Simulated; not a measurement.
# Au2La2Mg4, r2SCAN: a self-consistent calculation at fixed positions

Program: an electronic-structure code (development build), plane waves with its own PAW datasets. The cell is disordered. It was generated, and needn't be a real material.

## Input

Lengths are in Å, energies in eV and positions fractional. Keys for the starting density, mixing and convergence are left out.

```yaml
crystal:
  lattice:
    - [7.187703, -0.352874, -0.193376]
    - [0.367757, 4.670238, -0.305582]
    - [0.539666, -0.855609, 6.515069]
  atoms:
    - { symbol: Au, position: [0.198895, 0.419598, 0.768686] }
    - { symbol: Au, position: [0.348489, 0.362878, 0.151061] }
    - { symbol: La, position: [0.091933, 0.900677, 0.398225] }
    - { symbol: La, position: [0.661075, 0.837203, 0.088359] }
    - { symbol: Mg, position: [0.966951, 0.327708, 0.102389] }
    - { symbol: Mg, position: [0.776296, 0.206976, 0.74286] }
    - { symbol: Mg, position: [0.630911, 0.432623, 0.424491] }
    - { symbol: Mg, position: [0.407743, 0.89592, 0.716213] }
kpoints:
  mp_grid: { grid: [3, 4, 3], shift: [0.5, 0.5, 0.5] }
magnetization:
  spin_polarized: false
scf:
  occupations: { method: fermi_dirac }
  lower_state_search: "off"
hamiltonian:
  pseudopotentials: { kind: paw }
  xc: r2scan
basis:
  ecutwfc: 500
```

## Result

- Free energy: -46561.9716 eV per cell, -5820.2465 eV per atom (its zero depends on the PAW datasets)
- Energy extrapolated to zero smearing: -46561.8565 eV per cell
- Valence electrons: 100
- k-points at the start of the run: 18
- Spin: not polarised

Electrons near each atom are the smooth valence density's integral over a sphere (radii in Å: Au 1.40, La 1.40, Mg 1.40). The spheres may overlap, only waves up to 11 Å⁻¹ are summed, and the values aren't ionic charges.

| Atom | Electrons |
|---|---|
| Au 1 | 17.81 |
| Au 2 | 17.86 |
| La 3 | 8.16 |
| La 4 | 8.23 |
| Mg 5 | 9.07 |
| Mg 6 | 8.94 |
| Mg 7 | 8.92 |
| Mg 8 | 8.90 |

Long-wave Fourier components of the smooth valence density, as its integral over the cell times exp(-iG·r), in electrons:

| h k l | d, Å | Re | Im |
|---|---|---|---|
| 1 0 0 | 7.178 | -5.28 | -15.3 |
| 0 0 1 | 6.462 | 9.25 | 1.82 |
| 1 0 1 | 4.975 | 5.90 | -1.48 |
| 1 0 -1 | 4.647 | -4.58 | -7.41 |
| 0 1 0 | 4.607 | -17.2 | -23.2 |
| 0 1 -1 | 4.140 | -6.24 | -13.6 |
| 1 1 0 | 3.957 | -3.59 | 6.51 |
| 1 -1 0 | 3.803 | 3.56 | 17.3 |
| 1 -1 1 | 3.594 | -11.8 | -2.55 |
| 2 0 0 | 3.589 | -13.2 | 0.24 |
| 1 1 -1 | 3.579 | -21.3 | 11.1 |
| 0 1 1 | 3.455 | -5.91 | -3.53 |
| 2 0 1 | 3.233 | 1.18 | -1.32 |
| 0 0 2 | 3.231 | -20.6 | -13.4 |

This state isn't known to be the ground state.
